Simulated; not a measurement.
# Na2TeBr6, PBE: a self-consistent calculation at fixed positions

Program: an electronic-structure code (development build), plane waves with its own PAW datasets. The cell is a known structure type with other elements put in, at an estimated volume. It was generated, and needn't be a real material.

## Input

Lengths are in Å, energies in eV and positions fractional. Keys for the starting density, mixing and convergence are left out.

```yaml
crystal:
  lattice:
    - [0.0, 5.18636, 5.18636]
    - [5.18636, 0.0, 5.18636]
    - [5.18636, 5.18636, 0.0]
  atoms:
    - { symbol: Na, position: [0.25, 0.25, 0.25] }
    - { symbol: Na, position: [0.75, 0.75, 0.75] }
    - { symbol: Te, position: [0.0, 0.0, 0.0] }
    - { symbol: Br, position: [0.7532, 0.2468, 0.2468] }
    - { symbol: Br, position: [0.2468, 0.7532, 0.2468] }
    - { symbol: Br, position: [0.2468, 0.7532, 0.7532] }
    - { symbol: Br, position: [0.7532, 0.2468, 0.7532] }
    - { symbol: Br, position: [0.2468, 0.2468, 0.7532] }
    - { symbol: Br, position: [0.7532, 0.7532, 0.2468] }
kpoints:
  mp_grid: { grid: [3, 3, 3], shift: [0.0, 0.0, 0.0] }
magnetization:
  spin_polarized: false
scf:
  occupations: { method: fermi_dirac }
  lower_state_search: "off"
hamiltonian:
  pseudopotentials: { kind: paw }
  xc: pbe
basis:
  ecutwfc: 420
```

## Result

- Free energy: -26658.3628 eV per cell, -2962.0403 eV per atom (its zero depends on the PAW datasets)
- Energy extrapolated to zero smearing: -26658.3628 eV per cell
- Valence electrons: 76
- k-points at the start of the run: 4
- Spin: not polarised

Electrons near each atom are the smooth valence density's integral over a sphere (radii in Å: Na 1.40, Te 1.40, Br 1.40). The spheres may overlap, only waves up to 11 Å⁻¹ are summed, and the values aren't ionic charges.

| Atom | Electrons |
|---|---|
| Na 1 | 8.04 |
| Na 2 | 8.04 |
| Te 3 | 14.14 |
| Br 4 | 6.12 |
| Br 5 | 6.12 |
| Br 6 | 6.12 |
| Br 7 | 6.12 |
| Br 8 | 6.12 |
| Br 9 | 6.12 |

Long-wave Fourier components of the smooth valence density, as its integral over the cell times exp(-iG·r), in electrons:

| h k l | d, Å | Re | Im |
|---|---|---|---|
| 0 0 1 | 5.989 | 14.1 | 0.00 |
| 0 1 0 | 5.989 | 14.1 | 0.00 |
| 1 0 0 | 5.989 | 14.1 | 0.00 |
| 1 1 1 | 5.989 | 14.1 | 0.00 |
| 0 1 1 | 5.186 | 7.86 | 0.00 |
| 1 0 1 | 5.186 | 7.86 | 0.00 |
| 1 1 0 | 5.186 | 7.86 | 0.00 |
| 0 1 -1 | 3.667 | 16.9 | 0.00 |
| 1 0 -1 | 3.667 | 16.9 | 0.00 |
| 1 1 2 | 3.667 | 16.9 | 0.00 |
| 1 2 1 | 3.667 | 16.9 | 0.00 |
| 1 -1 0 | 3.667 | 16.9 | 0.00 |
| 2 1 1 | 3.667 | 16.9 | 0.00 |
| 0 1 2 | 3.127 | 9.44 | 0.00 |

This state isn't known to be the ground state.
